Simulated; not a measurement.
# LaB6, r2SCAN: a self-consistent calculation at fixed positions

Program: an electronic-structure code (development build), plane waves with its own PAW datasets. The cell is a known structure type with other elements put in, at an estimated volume. It was generated, and needn't be a real material.

## Input

Lengths are in Å, energies in eV and positions fractional. Keys for the starting density, mixing and convergence are left out.

```yaml
crystal:
  lattice:
    - [4.329712, 0.0, 0.0]
    - [0.0, 4.329712, 0.0]
    - [0.0, 0.0, 4.329712]
  atoms:
    - { symbol: La, position: [0.0, 0.0, 0.0] }
    - { symbol: B, position: [0.5, 0.5, 0.2] }
    - { symbol: B, position: [0.5, 0.5, 0.8] }
    - { symbol: B, position: [0.2, 0.5, 0.5] }
    - { symbol: B, position: [0.8, 0.5, 0.5] }
    - { symbol: B, position: [0.5, 0.2, 0.5] }
    - { symbol: B, position: [0.5, 0.8, 0.5] }
kpoints:
  mp_grid: { grid: [4, 4, 4], shift: [0.0, 0.0, 0.0] }
magnetization:
  spin_polarized: false
scf:
  occupations: { method: fermi_dirac }
  lower_state_search: "off"
hamiltonian:
  pseudopotentials: { kind: paw }
  xc: r2scan
basis:
  ecutwfc: 500
```

## Result

- Free energy: -7207.7742 eV per cell, -1029.6820 eV per atom (its zero depends on the PAW datasets)
- Energy extrapolated to zero smearing: -7207.7469 eV per cell
- Valence electrons: 29
- k-points at the start of the run: 10
- Spin: not polarised

Electrons near each atom are the smooth valence density's integral over a sphere (radii in Å: La 1.40, B 1.15). The spheres may overlap, only waves up to 11 Å⁻¹ are summed, and the values aren't ionic charges.

| Atom | Electrons |
|---|---|
| La 1 | 8.09 |
| B 2 | 3.28 |
| B 3 | 3.28 |
| B 4 | 3.28 |
| B 5 | 3.28 |
| B 6 | 3.28 |
| B 7 | 3.28 |

Long-wave Fourier components of the smooth valence density, as its integral over the cell times exp(-iG·r), in electrons:

| h k l | d, Å | Re | Im |
|---|---|---|---|
| 0 0 1 | 4.330 | -0.70 | 0.00 |
| 0 1 0 | 4.330 | -0.70 | 0.00 |
| 1 0 0 | 4.330 | -0.70 | 0.00 |
| 0 1 1 | 3.062 | 5.13 | 0.00 |
| 0 1 -1 | 3.062 | 5.13 | 0.00 |
| 1 0 1 | 3.062 | 5.13 | 0.00 |
| 1 0 -1 | 3.062 | 5.13 | 0.00 |
| 1 1 0 | 3.062 | 5.13 | 0.00 |
| 1 -1 0 | 3.062 | 5.13 | 0.00 |
| 1 1 1 | 2.500 | 4.70 | 0.00 |
| 1 1 -1 | 2.500 | 4.70 | 0.00 |
| 1 -1 1 | 2.500 | 4.70 | 0.00 |
| 1 -1 -1 | 2.500 | 4.70 | 0.00 |
| 0 0 2 | 2.165 | 3.47 | 0.00 |

This state isn't known to be the ground state.
